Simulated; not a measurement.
# ZrNi5, r2SCAN: a self-consistent calculation at fixed positions

Program: an electronic-structure code (development build), plane waves with its own PAW datasets. The cell is strained, with displaced atoms. It was generated, and needn't be a real material.

## Input

Lengths are in Å, energies in eV and positions fractional. Keys for the starting density, mixing and convergence are left out.

```yaml
crystal:
  lattice:
    - [-0.003654, 3.308699, 3.308287]
    - [3.300023, 0.007824, 3.29681]
    - [3.320872, 3.318072, -0.013026]
  atoms:
    - { symbol: Zr, position: [0.998547, 0.995059, 0.013942] }
    - { symbol: Ni, position: [0.245901, 0.250557, 0.267859] }
    - { symbol: Ni, position: [0.637088, 0.61051, 0.627386] }
    - { symbol: Ni, position: [0.112296, 0.633816, 0.618757] }
    - { symbol: Ni, position: [0.637566, 0.626336, 0.124242] }
    - { symbol: Ni, position: [0.6285, 0.108854, 0.619168] }
kpoints:
  mp_grid: { grid: [5, 5, 5], shift: [0.0, 0.0, 0.5] }
magnetization:
  spin_polarized: false
scf:
  occupations: { method: cold, width: 0.1619 }
  lower_state_search: "off"
hamiltonian:
  pseudopotentials: { kind: paw }
  xc: r2scan
basis:
  ecutwfc: 500
```

## Result

- Free energy: -33422.9793 eV per cell, -5570.4966 eV per atom (its zero depends on the PAW datasets)
- Energy extrapolated to zero smearing: -33422.9859 eV per cell
- Valence electrons: 102
- k-points at the start of the run: 63
- Spin: not polarised

Electrons near each atom are the smooth valence density's integral over a sphere (radii in Å: Zr 1.40, Ni 1.38). The spheres may overlap, only waves up to 11 Å⁻¹ are summed, and the values aren't ionic charges.

| Atom | Electrons |
|---|---|
| Zr 1 | 10.08 |
| Ni 2 | 17.61 |
| Ni 3 | 18.13 |
| Ni 4 | 18.17 |
| Ni 5 | 18.11 |
| Ni 6 | 18.16 |

Long-wave Fourier components of the smooth valence density, as its integral over the cell times exp(-iG·r), in electrons:

| h k l | d, Å | Re | Im |
|---|---|---|---|
| 0 0 1 | 3.839 | -16.1 | 5.03 |
| 1 0 0 | 3.825 | -10.6 | 8.99 |
| 1 1 1 | 3.819 | -11.2 | -7.53 |
| 0 1 0 | 3.807 | -13.0 | 7.22 |
| 0 1 1 | 3.312 | -8.71 | 1.18 |
| 1 0 1 | 3.309 | -9.43 | 0.64 |
| 1 1 0 | 3.309 | -10.2 | -0.04 |
| 1 0 -1 | 2.350 | 15.9 | 1.13 |
| 1 1 2 | 2.347 | 15.5 | 1.17 |
| 0 1 -1 | 2.341 | 15.7 | 1.29 |
| 2 1 1 | 2.340 | 15.9 | -2.50 |
| 1 -1 0 | 2.335 | 15.9 | -2.67 |
| 1 2 1 | 2.332 | 16.1 | -5.76 |
| 0 1 2 | 2.004 | 21.1 | 24.1 |

This state isn't known to be the ground state.
